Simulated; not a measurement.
# Cd2B8Os6, r2SCAN: a self-consistent calculation at fixed positions

Program: an electronic-structure code (development build), plane waves with its own PAW datasets. The cell is a known structure type with other elements put in, then strained and with its atoms displaced. It was generated, and needn't be a real material.

## Input

Lengths are in Å, energies in eV and positions fractional. Keys for the starting density, mixing and convergence are left out.

```yaml
crystal:
  lattice:
    - [2.93803, 0.060813, 0.027104]
    - [1.345219, -6.170337, -0.097142]
    - [-0.090799, -0.182165, -10.08585]
  atoms:
    - { symbol: Cd, position: [0.468358, 0.999695, 0.986575] }
    - { symbol: Cd, position: [0.516426, 0.018477, 0.486778] }
    - { symbol: B, position: [0.098808, 0.702697, 0.877823] }
    - { symbol: B, position: [0.888281, 0.271882, 0.386609] }
    - { symbol: B, position: [0.825218, 0.333001, 0.11038] }
    - { symbol: B, position: [0.087974, 0.696172, 0.616549] }
    - { symbol: B, position: [0.33009, 0.23743, 0.732724] }
    - { symbol: B, position: [0.648379, 0.723985, 0.238637] }
    - { symbol: Os, position: [0.094433, 0.958075, 0.743185] }
    - { symbol: Os, position: [0.980842, 0.058384, 0.266723] }
    - { symbol: B, position: [0.639617, 0.708941, 0.750675] }
    - { symbol: B, position: [0.325869, 0.347731, 0.245471] }
    - { symbol: Os, position: [0.252117, 0.575694, 0.391144] }
    - { symbol: Os, position: [0.710808, 0.384713, 0.912234] }
    - { symbol: Os, position: [0.747932, 0.404644, 0.617132] }
    - { symbol: Os, position: [0.206745, 0.590694, 0.09246] }
kpoints:
  mp_grid: { grid: [6, 3, 2], shift: [0.0, 0.0, 0.0] }
magnetization:
  spin_polarized: false
scf:
  occupations: { method: gaussian, width: 0.012 }
  lower_state_search: "off"
hamiltonian:
  pseudopotentials: { kind: paw }
  xc: r2scan
basis:
  ecutwfc: 500
```

## Result

- Free energy: -86169.4858 eV per cell, -5385.5929 eV per atom (its zero depends on the PAW datasets)
- Energy extrapolated to zero smearing: -86169.4855 eV per cell
- Valence electrons: 160
- k-points at the start of the run: 20
- Spin: not polarised

Electrons near each atom are the smooth valence density's integral over a sphere (radii in Å: Cd 1.40, B 1.15, Os 1.40). The spheres may overlap, only waves up to 11 Å⁻¹ are summed, and the values aren't ionic charges.

| Atom | Electrons |
|---|---|
| Cd 1 | 18.88 |
| Cd 2 | 19.02 |
| B 3 | 3.06 |
| B 4 | 3.42 |
| B 5 | 3.30 |
| B 6 | 2.95 |
| B 7 | 3.22 |
| B 8 | 2.82 |
| Os 9 | 15.56 |
| Os 10 | 15.36 |
| B 11 | 3.31 |
| B 12 | 3.27 |
| Os 13 | 15.06 |
| Os 14 | 15.06 |
| Os 15 | 15.13 |
| Os 16 | 15.36 |

Long-wave Fourier components of the smooth valence density, as its integral over the cell times exp(-iG·r), in electrons:

| h k l | d, Å | Re | Im |
|---|---|---|---|
| 0 0 1 | 10.080 | 0.32 | 0.50 |
| 0 1 0 | 6.194 | 10.9 | -6.20 |
| 0 1 1 | 5.362 | 0.64 | 5.01 |
| 0 1 -1 | 5.196 | -6.44 | -0.55 |
| 0 0 2 | 5.040 | 15.1 | 5.92 |
| 0 1 2 | 3.979 | 2.37 | 6.09 |
| 0 1 -2 | 3.843 | -1.82 | -9.68 |
| 0 0 3 | 3.360 | 12.7 | -1.38 |
| 0 2 0 | 3.097 | 47.3 | -2.90 |
| 0 1 3 | 2.998 | 17.3 | -0.99 |
| 0 2 1 | 2.990 | -29.5 | 2.21 |
| 0 2 -1 | 2.931 | 23.7 | 6.86 |
| 0 1 -3 | 2.911 | -20.9 | -2.24 |
| 1 0 0 | 2.883 | -9.08 | -4.78 |

This state isn't known to be the ground state.
